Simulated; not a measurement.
# Ga4Pr2, PBE: a self-consistent calculation at fixed positions

Program: an electronic-structure code (development build), plane waves with its own PAW datasets. The cell is strained, with displaced atoms. It was generated, and needn't be a real material.

## Input

Lengths are in Å, energies in eV and positions fractional. Keys for the starting density, mixing and convergence are left out.

```yaml
crystal:
  lattice:
    - [6.522434, 3.761615, -0.009183]
    - [-2.173974, 3.761319, 0.002972]
    - [-0.006079, -7.7e-05, 4.351616]
  atoms:
    - { symbol: Ga, position: [0.181415, 0.518577, 0.516966] }
    - { symbol: Ga, position: [0.670982, 0.995976, 0.508994] }
    - { symbol: Ga, position: [0.345032, 0.037022, 0.507012] }
    - { symbol: Ga, position: [0.838682, 0.470133, 0.511277] }
    - { symbol: Pr, position: [0.000665, 0.013969, 0.009878] }
    - { symbol: Pr, position: [0.495013, 0.523357, 0.962023] }
kpoints:
  mp_grid: { grid: [3, 4, 4], shift: [0.0, 0.0, 0.5] }
magnetization:
  spin_polarized: false
scf:
  occupations: { method: fermi_dirac }
  lower_state_search: "off"
hamiltonian:
  pseudopotentials: { kind: paw }
  xc: pbe
basis:
  ecutwfc: 420
```

## Result

- Free energy: -29003.5454 eV per cell, -4833.9242 eV per atom (its zero depends on the PAW datasets)
- Energy extrapolated to zero smearing: -29003.0639 eV per cell
- Valence electrons: 78
- k-points at the start of the run: 24
- Spin: not polarised

Electrons near each atom are the smooth valence density's integral over a sphere (radii in Å: Ga 1.40, Pr 1.40). The spheres may overlap, only waves up to 11 Å⁻¹ are summed, and the values aren't ionic charges.

| Atom | Electrons |
|---|---|
| Ga 1 | 12.16 |
| Ga 2 | 12.17 |
| Ga 3 | 12.19 |
| Ga 4 | 12.13 |
| Pr 5 | 10.30 |
| Pr 6 | 10.36 |

Long-wave Fourier components of the smooth valence density, as its integral over the cell times exp(-iG·r), in electrons:

| h k l | d, Å | Re | Im |
|---|---|---|---|
| 1 0 0 | 7.529 | -1.12 | -0.49 |
| 0 0 1 | 4.352 | -26.3 | 4.48 |
| 0 1 0 | 4.344 | 0.01 | -2.49 |
| 1 0 -1 | 3.772 | 0.86 | 1.71 |
| 2 0 0 | 3.765 | -5.88 | 2.78 |
| 1 -1 0 | 3.764 | -6.04 | 2.70 |
| 1 0 1 | 3.764 | 1.46 | -2.11 |
| 1 1 0 | 3.761 | -4.93 | 0.64 |
| 0 1 1 | 3.077 | 0.01 | 0.44 |
| 0 1 -1 | 3.072 | 0.30 | 5.25 |
| 2 0 -1 | 2.850 | 27.6 | -1.38 |
| 1 -1 -1 | 2.850 | 28.3 | 1.06 |
| 2 -1 0 | 2.846 | -2.71 | -1.88 |
| 1 1 -1 | 2.846 | 27.2 | -2.69 |

This state isn't known to be the ground state.
